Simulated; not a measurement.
# Br8CGa2Cl, PBE: a self-consistent calculation at fixed positions

Program: an electronic-structure code (development build), plane waves with its own PAW datasets. The cell is a crystal's, with a point defect. It was generated, and needn't be a real material.

## Input

Lengths are in Å, energies in eV and positions fractional. Keys for the starting density, mixing and convergence are left out.

```yaml
crystal:
  lattice:
    - [6.543475, 4.227217, -0.003223]
    - [6.626203, -4.357005, 0.090061]
    - [0.535197, 0.077325, -7.315158]
  atoms:
    - { symbol: Br, position: [0.331119, 0.905448, 0.852487] }
    - { symbol: Br, position: [0.103946, 0.668437, 0.154101] }
    - { symbol: Br, position: [0.674642, 0.099054, 0.154578] }
    - { symbol: Br, position: [0.896768, 0.3271, 0.850141] }
    - { symbol: Br, position: [0.383568, 0.392426, 0.701449] }
    - { symbol: Br, position: [0.617678, 0.611967, 0.299577] }
    - { symbol: C, position: [0.003766, 0.001856, 0.004238] }
    - { symbol: Br, position: [0.167177, 0.165386, 0.370753] }
    - { symbol: Br, position: [0.840916, 0.829195, 0.639087] }
    - { symbol: Ga, position: [0.216588, 0.201567, 0.666957] }
    - { symbol: Ga, position: [0.790183, 0.787712, 0.33365] }
    - { symbol: Cl, position: [0.25508, 0.732168, 0.415158] }
kpoints:
  mp_grid: { grid: [3, 3, 3], shift: [0.0, 0.5, 0.5] }
magnetization:
  spin_polarized: false
scf:
  occupations: { method: gaussian, width: 0.042 }
  lower_state_search: "off"
hamiltonian:
  pseudopotentials: { kind: paw }
  xc: pbe
basis:
  ecutwfc: 420
```

## Result

- Free energy: -31161.0040 eV per cell, -2596.7503 eV per atom (its zero depends on the PAW datasets)
- Energy extrapolated to zero smearing: -31160.9951 eV per cell
- Valence electrons: 93
- k-points at the start of the run: 14
- Spin: not polarised

Electrons near each atom are the smooth valence density's integral over a sphere (radii in Å: Br 1.40, C 1.06, Ga 1.40, Cl 1.28). The spheres may overlap, only waves up to 11 Å⁻¹ are summed, and the values aren't ionic charges.

| Atom | Electrons |
|---|---|
| Br 1 | 5.96 |
| Br 2 | 5.93 |
| Br 3 | 5.95 |
| Br 4 | 5.94 |
| Br 5 | 6.03 |
| Br 6 | 6.03 |
| C 7 | 2.89 |
| Br 8 | 6.07 |
| Br 9 | 6.02 |
| Ga 10 | 11.99 |
| Ga 11 | 11.98 |
| Cl 12 | 6.08 |

Long-wave Fourier components of the smooth valence density, as its integral over the cell times exp(-iG·r), in electrons:

| h k l | d, Å | Re | Im |
|---|---|---|---|
| 0 0 1 | 7.317 | -11.6 | -3.09 |
| 0 1 0 | 7.255 | 9.98 | 6.19 |
| 1 0 0 | 7.117 | 9.90 | -6.40 |
| 1 1 0 | 6.569 | -11.9 | 0.11 |
| 1 0 1 | 5.246 | 19.5 | 4.73 |
| 0 1 1 | 5.199 | 25.2 | -4.16 |
| 0 1 -1 | 5.106 | -21.3 | -5.65 |
| 1 1 1 | 5.059 | 21.6 | -3.34 |
| 1 0 -1 | 4.968 | -16.7 | 5.09 |
| 1 1 -1 | 4.734 | 2.96 | 2.14 |
| 1 -1 0 | 4.291 | 20.7 | -0.56 |
| 1 2 0 | 3.934 | -18.4 | 3.10 |
| 2 1 0 | 3.868 | -15.8 | -4.13 |
| 1 -1 1 | 3.737 | -18.2 | 2.69 |

This state isn't known to be the ground state.
